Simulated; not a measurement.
# Cu2Au2S4Li2, r2SCAN: a self-consistent calculation at fixed positions

Program: an electronic-structure code (development build), plane waves with its own PAW datasets. The cell is a known structure type with other elements put in, at an estimated volume. It was generated, and needn't be a real material.

## Input

Lengths are in Å, energies in eV and positions fractional. Keys for the starting density, mixing and convergence are left out.

```yaml
crystal:
  lattice:
    - [5.833876, 0.0, 0.0]
    - [2.916938, -6.227509, 0.0]
    - [0.0, 0.0, -5.349676]
  atoms:
    - { symbol: Cu, position: [0.75, 0.0, 0.5] }
    - { symbol: Cu, position: [0.25, 0.0, 0.5] }
    - { symbol: Au, position: [0.5, 0.0, 0.0] }
    - { symbol: Au, position: [0.0, 0.0, 0.0] }
    - { symbol: S, position: [0.6087, 0.7826, 0.7119] }
    - { symbol: S, position: [0.8913, 0.2174, 0.7119] }
    - { symbol: S, position: [0.3913, 0.2174, 0.2881] }
    - { symbol: S, position: [0.1087, 0.7826, 0.2881] }
    - { symbol: Li, position: [0.25, 0.5, 0.7719] }
    - { symbol: Li, position: [0.75, 0.5, 0.2281] }
kpoints:
  mp_grid: { grid: [4, 3, 4], shift: [0.5, 0.0, 0.5] }
magnetization:
  spin_polarized: true
  magnetic_field: 231.0
scf:
  occupations: { method: fermi_dirac }
hamiltonian:
  pseudopotentials: { kind: paw }
  xc: r2scan
basis:
  ecutwfc: 500
```

## Result

- Free energy: -43623.7569 eV per cell, -4362.3757 eV per atom (its zero depends on the PAW datasets)
- Energy extrapolated to zero smearing: -43623.6609 eV per cell
- Valence electrons: 106
- k-points at the start of the run: 12
- Spin: collinear
- Total spin moment of the cell: about 0.2 μB

Electrons near each atom are the smooth valence density's integral over a sphere (radii in Å: Cu 1.40, Au 1.40, S 1.32, Li 1.40). The spheres may overlap, only waves up to 11 Å⁻¹ are summed, and the values aren't ionic charges. The spin moments are the program's own, from other spheres that don't overlap.

| Atom | Electrons | Spin moment, μB |
|---|---|---|
| Cu 1 | 18.83 | 0.04 |
| Cu 2 | 18.83 | 0.04 |
| Au 3 | 18.56 | 0.01 |
| Au 4 | 18.56 | 0.01 |
| S 5 | 5.82 | 0.01 |
| S 6 | 5.82 | 0.01 |
| S 7 | 5.82 | 0.01 |
| S 8 | 5.82 | 0.01 |
| Li 9 | 2.17 | 0.00 |
| Li 10 | 2.17 | 0.00 |

Long-wave Fourier components of the smooth valence density, as its integral over the cell times exp(-iG·r), in electrons:

| h k l | d, Å | Re | Im |
|---|---|---|---|
| 0 1 0 | 6.228 | 68.2 | 0.00 |
| 0 0 1 | 5.350 | -6.18 | 0.00 |
| 0 1 1 | 4.058 | -4.87 | 0.00 |
| 0 1 -1 | 4.058 | -4.87 | 0.00 |
| 1 0 1 | 3.759 | -5.07 | 0.00 |
| 1 0 -1 | 3.759 | 5.07 | 0.00 |
| 1 1 1 | 3.759 | 5.07 | 0.00 |
| 1 1 -1 | 3.759 | -5.07 | 0.00 |
| 0 2 0 | 3.114 | 46.8 | 0.00 |
| 2 1 0 | 2.917 | 7.43 | 0.00 |
| 1 2 1 | 2.859 | 11.6 | 0.00 |
| 1 2 -1 | 2.859 | -11.6 | 0.00 |
| 1 -1 1 | 2.859 | -11.6 | 0.00 |
| 1 -1 -1 | 2.859 | 11.6 | 0.00 |

This state isn't known to be the ground state.
